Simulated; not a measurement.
# Pd2La2Mg4, PBE +U: a self-consistent calculation at fixed positions

Program: an electronic-structure code (development build), plane waves with its own PAW datasets. The cell is a known structure type with other elements put in, at an estimated volume. It was generated, and needn't be a real material.

## Input

Lengths are in Å, energies in eV and positions fractional. Keys for the starting density, mixing and convergence are left out.

```yaml
crystal:
  lattice:
    - [4.41822922, 0.0, 0.0]
    - [2.20911461, -5.18876004, 0.0]
    - [0.0, 0.0, -7.91474973]
  atoms:
    - { symbol: Pd, position: [0.77164, 0.45672, 0.75], spin: 1, spin_axis: [0.74145, -0.62597, -0.24168] }
    - { symbol: Pd, position: [0.22836, 0.54328, 0.25], spin: 1, spin_axis: [-0.41634, 0.70397, -0.57539] }
    - { symbol: La, position: [0.05961, 0.88078, 0.75] }
    - { symbol: La, position: [0.94039, 0.11922, 0.25] }
    - { symbol: Mg, position: [0.35019, 0.29962, 0.9447] }
    - { symbol: Mg, position: [0.64981, 0.70038, 0.4447] }
    - { symbol: Mg, position: [0.64981, 0.70038, 0.0553] }
    - { symbol: Mg, position: [0.35019, 0.29962, 0.5553] }
kpoints:
  mp_grid: { grid: [5, 4, 3], shift: [0.5, 0.5, 0.5] }
magnetization:
  noncollinear: true
  spin_orbit: false
scf:
  occupations: { method: cold, width: 0.1818 }
hamiltonian:
  pseudopotentials: { kind: paw }
  xc: pbe
  hubbard:
    projectors: all-electron-ortho-atomic
    sites: [{ species: Pd, l: d, u_eff: 3.25 }]
basis:
  ecutwfc: 420
```

## Result

- Free energy: -34143.8283 eV per cell, -4267.9785 eV per atom (its zero depends on the PAW datasets)
- Energy extrapolated to zero smearing: -34143.8225 eV per cell
- Valence electrons: 98
- k-points at the start of the run: 60
- Spin: spinor wavefunctions, with every site's spin moment under 0.01 μB

Electrons near each atom are the smooth valence density's integral over a sphere (radii in Å: Pd 1.40, La 1.40, Mg 1.40). The spheres may overlap, only waves up to 11 Å⁻¹ are summed, and the values aren't ionic charges.

| Atom | Electrons |
|---|---|
| Pd 1 | 17.42 |
| Pd 2 | 17.42 |
| La 3 | 8.22 |
| La 4 | 8.22 |
| Mg 5 | 9.05 |
| Mg 6 | 9.05 |
| Mg 7 | 9.05 |
| Mg 8 | 9.05 |

Eigenvalues of the Hubbard occupation matrices (spin and orbital together):

- Pd 1 4d: 0.95 0.95 0.95 0.95 0.95 0.95 0.97 0.97 0.97 0.97
- Pd 2 4d: 0.95 0.95 0.95 0.95 0.95 0.95 0.97 0.97 0.97 0.97

Long-wave Fourier components of the smooth valence density, as its integral over the cell times exp(-iG·r), in electrons:

| h k l | d, Å | Re | Im |
|---|---|---|---|
| 0 1 0 | 5.189 | -29.5 | 0.00 |
| 0 1 1 | 4.339 | 9.69 | 0.00 |
| 0 1 -1 | 4.339 | -9.69 | 0.00 |
| 1 0 0 | 4.065 | -3.92 | 0.00 |
| 1 1 0 | 4.065 | -3.92 | 0.00 |
| 0 0 2 | 3.957 | -15.2 | 0.00 |
| 1 0 1 | 3.616 | -14.1 | 0.00 |
| 1 0 -1 | 3.616 | 14.1 | 0.00 |
| 1 1 1 | 3.616 | 14.1 | 0.00 |
| 1 1 -1 | 3.616 | -14.1 | 0.00 |
| 0 1 2 | 3.147 | 10.3 | 0.00 |
| 0 1 -2 | 3.147 | 10.3 | 0.00 |
| 1 0 2 | 2.836 | -22.2 | 0.00 |
| 1 0 -2 | 2.836 | -22.2 | 0.00 |

This state isn't known to be the ground state.
